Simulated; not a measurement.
# H4PtNa2, r2SCAN: a self-consistent calculation at fixed positions

Program: an electronic-structure code (development build), plane waves with its own PAW datasets. The cell is strained, with displaced atoms. It was generated, and needn't be a real material.

## Input

Lengths are in Å, energies in eV and positions fractional. Keys for the starting density, mixing and convergence are left out.

```yaml
crystal:
  lattice:
    - [-2.543245, 2.622038, 3.461794]
    - [2.584654, -2.627445, 3.498077]
    - [2.739337, 2.823537, -3.465984]
  atoms:
    - { symbol: H, position: [0.212983, 0.200402, 0.408744] }
    - { symbol: H, position: [0.222529, 0.782645, 0.980001] }
    - { symbol: H, position: [0.776672, 0.778997, 0.567588] }
    - { symbol: H, position: [0.779643, 0.226293, 0.030392] }
    - { symbol: Pt, position: [0.985503, 0.987308, 0.998244] }
    - { symbol: Na, position: [0.764606, 0.263727, 0.502828] }
    - { symbol: Na, position: [0.26021, 0.764185, 0.52189] }
kpoints:
  mp_grid: { grid: [4, 4, 5], shift: [0.5, 0.0, 0.5] }
magnetization:
  spin_polarized: false
scf:
  occupations: { method: gaussian, width: 0.2127 }
  lower_state_search: "off"
hamiltonian:
  pseudopotentials: { kind: paw }
  xc: r2scan
basis:
  ecutwfc: 500
```

## Result

- Free energy: -15580.7428 eV per cell, -2225.8204 eV per atom (its zero depends on the PAW datasets)
- Energy extrapolated to zero smearing: -15580.7428 eV per cell
- Valence electrons: 40
- k-points at the start of the run: 40
- Spin: not polarised

Electrons near each atom are the smooth valence density's integral over a sphere (radii in Å: H 0.66, Pt 1.40, Na 1.40). The spheres may overlap, only waves up to 11 Å⁻¹ are summed, and the values aren't ionic charges.

| Atom | Electrons |
|---|---|
| H 1 | 0.72 |
| H 2 | 0.72 |
| H 3 | 0.69 |
| H 4 | 0.72 |
| Pt 5 | 17.40 |
| Na 6 | 8.21 |
| Na 7 | 8.21 |

Long-wave Fourier components of the smooth valence density, as the integral over the cell of the density times exp(-iG·r), in electrons:

| h k l | d, Å | Re | Im |
|---|---|---|---|
| 0 1 -1 | 4.288 | 15.8 | 0.94 |
| 1 0 0 | 4.279 | 14.8 | 1.28 |
| 0 1 0 | 4.248 | 14.6 | 1.14 |
| 1 0 -1 | 4.199 | 13.2 | 1.08 |
| 0 0 1 | 3.945 | -1.01 | 1.11 |
| 1 -1 0 | 3.668 | -1.51 | -0.07 |
| 1 1 -1 | 3.480 | 1.31 | 3.26 |
| 1 -1 1 | 2.717 | 20.2 | -0.70 |
| 1 -1 -1 | 2.657 | 19.8 | 1.16 |
| 1 1 0 | 2.619 | 21.7 | -0.64 |
| 1 1 -2 | 2.600 | 21.7 | 1.32 |
| 0 2 -1 | 2.537 | 21.3 | 0.20 |
| 2 0 -1 | 2.512 | 21.0 | 0.51 |
| 1 0 1 | 2.350 | 8.26 | 0.64 |

This state isn't known to be the ground state.
